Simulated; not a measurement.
# F6NaPdRb2, PBE: a self-consistent calculation at fixed positions

Program: an electronic-structure code (development build), plane waves with its own PAW datasets. The cell is a known structure type with other elements put in, at an estimated volume. It was generated, and needn't be a real material.

## Input

Lengths are in Å, energies in eV and positions fractional. Keys for the starting density, mixing and convergence are left out.

```yaml
crystal:
  lattice:
    - [0.0, 4.303422, 4.303422]
    - [4.303422, 0.0, 4.303422]
    - [4.303422, 4.303422, 0.0]
  atoms:
    - { symbol: F, position: [0.77, 0.23, 0.23] }
    - { symbol: F, position: [0.23, 0.77, 0.23] }
    - { symbol: F, position: [0.23, 0.77, 0.77] }
    - { symbol: F, position: [0.77, 0.23, 0.77] }
    - { symbol: F, position: [0.23, 0.23, 0.77] }
    - { symbol: F, position: [0.77, 0.77, 0.23] }
    - { symbol: Na, position: [0.5, 0.5, 0.5] }
    - { symbol: Pd, position: [0.0, 0.0, 0.0] }
    - { symbol: Rb, position: [0.25, 0.25, 0.25] }
    - { symbol: Rb, position: [0.75, 0.75, 0.75] }
kpoints:
  mp_grid: { grid: [4, 4, 4], shift: [0.0, 0.0, 0.0] }
magnetization:
  spin_polarized: false
scf:
  occupations: { method: fermi_dirac, width: 0.0206 }
  lower_state_search: "off"
hamiltonian:
  pseudopotentials: { kind: paw }
  xc: pbe
basis:
  ecutwfc: 420
```

## Result

- Free energy: -19849.4801 eV per cell, -1984.9480 eV per atom (its zero depends on the PAW datasets)
- Energy extrapolated to zero smearing: -19849.4761 eV per cell
- Valence electrons: 87
- k-points at the start of the run: 8
- Spin: not polarised

Electrons near each atom are the smooth valence density's integral over a sphere (radii in Å: F 0.96, Na 1.40, Pd 1.40, Rb 1.40). The spheres may overlap, only waves up to 11 Å⁻¹ are summed, and the values aren't ionic charges.

| Atom | Electrons |
|---|---|
| F 1 | 6.70 |
| F 2 | 6.70 |
| F 3 | 6.70 |
| F 4 | 6.70 |
| F 5 | 6.70 |
| F 6 | 6.70 |
| Na 7 | 8.36 |
| Pd 8 | 17.79 |
| Rb 9 | 7.45 |
| Rb 10 | 7.45 |

Long-wave Fourier components of the smooth valence density, as its integral over the cell times exp(-iG·r), in electrons:

| h k l | d, Å | Re | Im |
|---|---|---|---|
| 0 0 1 | 4.969 | 12.0 | 0.00 |
| 0 1 0 | 4.969 | 12.0 | 0.00 |
| 1 0 0 | 4.969 | 12.0 | 0.00 |
| 1 1 1 | 4.969 | 12.0 | 0.00 |
| 0 1 1 | 4.303 | 22.7 | 0.00 |
| 1 0 1 | 4.303 | 22.7 | 0.00 |
| 1 1 0 | 4.303 | 22.7 | 0.00 |
| 0 1 -1 | 3.043 | 16.3 | 0.00 |
| 1 0 -1 | 3.043 | 16.3 | 0.00 |
| 1 1 2 | 3.043 | 16.3 | 0.00 |
| 1 2 1 | 3.043 | 16.3 | 0.00 |
| 1 -1 0 | 3.043 | 16.3 | 0.00 |
| 2 1 1 | 3.043 | 16.3 | 0.00 |
| 0 1 2 | 2.595 | 2.68 | 0.00 |

This state isn't known to be the ground state.
